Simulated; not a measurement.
# S4Sb4I4, r2SCAN: a self-consistent calculation at fixed positions

Program: an electronic-structure code (development build), plane waves with its own PAW datasets. The cell is strained, with displaced atoms. It was generated, and needn't be a real material.

## Input

Lengths are in Å, energies in eV and positions fractional. Keys for the starting density, mixing and convergence are left out.

```yaml
crystal:
  lattice:
    - [8.670587, 0.131457, 0.402009]
    - [0.156298, 10.250323, 0.007337]
    - [0.193455, 0.002969, 4.19042]
  atoms:
    - { symbol: S, position: [0.841539, 0.045012, 0.261223] }
    - { symbol: S, position: [0.165198, 0.943886, 0.757645] }
    - { symbol: S, position: [0.343398, 0.451337, 0.243861] }
    - { symbol: S, position: [0.659408, 0.548778, 0.765296] }
    - { symbol: Sb, position: [0.119647, 0.12329, 0.240434] }
    - { symbol: Sb, position: [0.880073, 0.877152, 0.745072] }
    - { symbol: Sb, position: [0.618812, 0.377849, 0.238796] }
    - { symbol: Sb, position: [0.377685, 0.626138, 0.74593] }
    - { symbol: I, position: [0.50675, 0.820873, 0.268733] }
    - { symbol: I, position: [0.486054, 0.179102, 0.750615] }
    - { symbol: I, position: [0.009385, 0.671654, 0.236787] }
    - { symbol: I, position: [0.98535, 0.327815, 0.741545] }
kpoints:
  mp_grid: { grid: [2, 2, 4], shift: [0.0, 0.5, 0.0] }
magnetization:
  spin_polarized: false
scf:
  occupations: { method: fermi_dirac }
  lower_state_search: "off"
hamiltonian:
  pseudopotentials: { kind: paw }
  xc: r2scan
basis:
  ecutwfc: 500
```

## Result

- Free energy: -59735.6259 eV per cell, -4977.9688 eV per atom (its zero depends on the PAW datasets)
- Energy extrapolated to zero smearing: -59735.6259 eV per cell
- Valence electrons: 152
- k-points at the start of the run: 8
- Spin: not polarised

Electrons near each atom are the smooth valence density's integral over a sphere (radii in Å: S 1.32, Sb 1.40, I 1.40). The spheres may overlap, only waves up to 11 Å⁻¹ are summed, and the values aren't ionic charges.

| Atom | Electrons |
|---|---|
| S 1 | 5.24 |
| S 2 | 5.19 |
| S 3 | 5.25 |
| S 4 | 5.23 |
| Sb 5 | 12.79 |
| Sb 6 | 12.81 |
| Sb 7 | 12.85 |
| Sb 8 | 12.82 |
| I 9 | 15.07 |
| I 10 | 15.06 |
| I 11 | 15.06 |
| I 12 | 15.06 |

Long-wave Fourier components of the smooth valence density, as the integral over the cell of the density times exp(-iG·r), in electrons:

| h k l | d, Å | Re | Im |
|---|---|---|---|
| 0 1 0 | 10.247 | -1.22 | 0.57 |
| 1 0 0 | 8.640 | -0.16 | -0.46 |
| 1 1 0 | 6.706 | 10.8 | -0.50 |
| 1 -1 0 | 6.509 | 9.64 | -0.64 |
| 0 2 0 | 5.123 | -17.6 | 0.43 |
| 1 2 0 | 4.467 | -23.6 | 0.64 |
| 1 -2 0 | 4.349 | 27.2 | 0.91 |
| 2 0 0 | 4.320 | 46.9 | 2.23 |
| 0 0 1 | 4.177 | 0.17 | 0.13 |
| 2 1 0 | 4.025 | -20.6 | 0.09 |
| 2 -1 0 | 3.938 | 18.2 | 0.79 |
| 1 0 1 | 3.904 | 1.23 | -0.33 |
| 0 1 -1 | 3.869 | -11.1 | -1.21 |
| 0 1 1 | 3.867 | 8.22 | -0.81 |

This state isn't known to be the ground state.
